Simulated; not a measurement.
# Ca2IP, PBE: a self-consistent calculation at fixed positions

Program: an electronic-structure code (development build), plane waves with its own PAW datasets. The cell matches entry 1538036 of the Crystallography Open Database, at 1.045 times its volume per atom.

## Input

Lengths are in Å, energies in eV and positions fractional. Keys for the starting density, mixing and convergence are left out.

```yaml
crystal:
  lattice:
    - [4.373719, 0.0, 0.0]
    - [-2.186859, 3.787752, 0.0]
    - [-2.186859, 1.262584, 7.506022]
  atoms:
    - { symbol: Ca, position: [0.2297, 0.7703, 0.6891] }
    - { symbol: Ca, position: [0.7703, 0.2297, 0.3109] }
    - { symbol: I, position: [0.0, 0.0, 0.0] }
    - { symbol: P, position: [0.5, 0.5, 0.5] }
kpoints:
  mp_grid: { grid: [5, 5, 3], shift: [0.5, 0.5, 0.5] }
magnetization:
  spin_polarized: false
scf:
  occupations: { method: fermi_dirac }
  lower_state_search: "off"
hamiltonian:
  pseudopotentials: { kind: paw }
  xc: pbe
basis:
  ecutwfc: 420
```

## Result

- Free energy: -11908.0055 eV per cell, -2977.0014 eV per atom (its zero depends on the PAW datasets)
- Energy extrapolated to zero smearing: -11908.0055 eV per cell
- Valence electrons: 42
- k-points at the start of the run: 24
- Spin: not polarised

Electrons near each atom are the smooth valence density's integral over a sphere (radii in Å: Ca 1.40, I 1.40, P 1.39). The spheres may overlap, only waves up to 11 Å⁻¹ are summed, and the values aren't ionic charges.

| Atom | Electrons |
|---|---|
| Ca 1 | 8.40 |
| Ca 2 | 8.40 |
| I 3 | 15.13 |
| P 4 | 4.50 |

Long-wave Fourier components of the smooth valence density, as its integral over the cell times exp(-iG·r), in electrons:

| h k l | d, Å | Re | Im |
|---|---|---|---|
| 0 0 1 | 7.506 | 4.36 | 0.00 |
| 0 0 2 | 3.753 | 5.37 | 0.00 |
| 1 0 0 | 3.735 | 10.8 | 0.00 |
| 1 -1 -1 | 3.735 | 10.8 | 0.00 |
| 0 1 0 | 3.735 | 10.8 | 0.00 |
| 0 1 1 | 3.590 | 1.93 | 0.00 |
| 1 0 -1 | 3.590 | 1.93 | 0.00 |
| 1 -1 0 | 3.590 | 1.93 | 0.00 |
| 1 0 1 | 3.143 | 22.7 | 0.00 |
| 1 -1 -2 | 3.143 | 22.7 | 0.00 |
| 0 1 -1 | 3.143 | 22.7 | 0.00 |
| 0 1 2 | 2.899 | 14.7 | 0.00 |
| 1 0 -2 | 2.899 | 14.7 | 0.00 |
| 1 -1 1 | 2.899 | 14.7 | 0.00 |

This state isn't known to be the ground state.
